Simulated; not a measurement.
# MnCl3K, r2SCAN with spin-orbit coupling: a self-consistent calculation at fixed positions

Program: an electronic-structure code (development build), plane waves with its own PAW datasets. The cell is a known structure type with other elements put in, then strained and with its atoms displaced. It was generated, and needn't be a real material.

## Input

Lengths are in Å, energies in eV and positions fractional. Keys for the starting density, mixing and convergence are left out.

```yaml
crystal:
  lattice:
    - [4.881518, 0.000758, 0.055389]
    - [0.000758, 4.913055, -0.009166]
    - [0.055389, -0.009166, 4.918565]
  atoms:
    - { symbol: Mn, position: [0.537523, 0.527841, 0.450546], spin: 4.5, spin_axis: [-0.38506, 0.66031, -0.64477] }
    - { symbol: Cl, position: [0.939241, 0.511691, 0.513261] }
    - { symbol: Cl, position: [0.521654, 0.014473, 0.50602] }
    - { symbol: Cl, position: [0.483498, 0.519378, 0.071327] }
    - { symbol: K, position: [0.995988, 0.987417, 0.001762] }
kpoints:
  mp_grid: { grid: [4, 4, 4], shift: [0.0, 0.5, 0.5] }
magnetization:
  noncollinear: true
  spin_orbit: true
scf:
  occupations: { method: fermi_dirac }
hamiltonian:
  pseudopotentials: { kind: paw_fr }
  xc: r2scan
basis:
  ecutwfc: 500
```

## Result

- Free energy: -8700.9247 eV per cell, -1740.1849 eV per atom (its zero depends on the PAW datasets)
- Energy extrapolated to zero smearing: -8700.9247 eV per cell
- Valence electrons: 45
- k-points at the start of the run: 64
- Spin: spinor wavefunctions
- Total spin moment of the cell: about (-1.9, 3.3, -3.2) μB

Electrons near each atom are the smooth valence density's integral over a sphere (radii in Å: Mn 1.40, Cl 1.28, K 1.40). The spheres may overlap, only waves up to 11 Å⁻¹ are summed, and the values aren't ionic charges. The spin moments are the program's own, under a smooth weight round each atom that overlaps its neighbours', so an atom can show some of a neighbour's spin and they needn't add up to the total.

| Atom | Electrons | Spin moment (x, y, z), μB |
|---|---|---|
| Mn 1 | 15.17 | -1.52, 2.61, -2.55 |
| Cl 2 | 6.50 | -0.11, 0.19, -0.18 |
| Cl 3 | 6.31 | -0.05, 0.09, -0.09 |
| Cl 4 | 6.64 | -0.15, 0.25, -0.25 |
| K 5 | 7.79 | 0.00, 0.00, 0.00 |

Long-wave Fourier components of the smooth valence density, as the integral over the cell of the density times exp(-iG·r), in electrons:

| h k l | d, Å | Re | Im |
|---|---|---|---|
| 0 0 1 | 4.918 | -11.3 | -5.71 |
| 0 1 0 | 4.913 | -11.0 | 3.33 |
| 1 0 0 | 4.881 | -11.3 | 5.39 |
| 1 0 1 | 3.504 | 12.9 | 0.38 |
| 0 1 -1 | 3.482 | 11.4 | -5.87 |
| 0 1 1 | 3.469 | 13.1 | 4.14 |
| 1 1 0 | 3.463 | 11.9 | -4.32 |
| 1 -1 0 | 3.462 | 12.8 | -1.76 |
| 1 0 -1 | 3.426 | 11.9 | -10.1 |
| 1 -1 1 | 2.856 | 4.65 | -2.62 |
| 1 1 1 | 2.849 | 4.11 | -0.16 |
| 1 1 -1 | 2.814 | 6.30 | 9.23 |
| 1 -1 -1 | 2.806 | 3.89 | 7.15 |
| 0 0 2 | 2.459 | 17.8 | 2.67 |

This state isn't known to be the ground state.
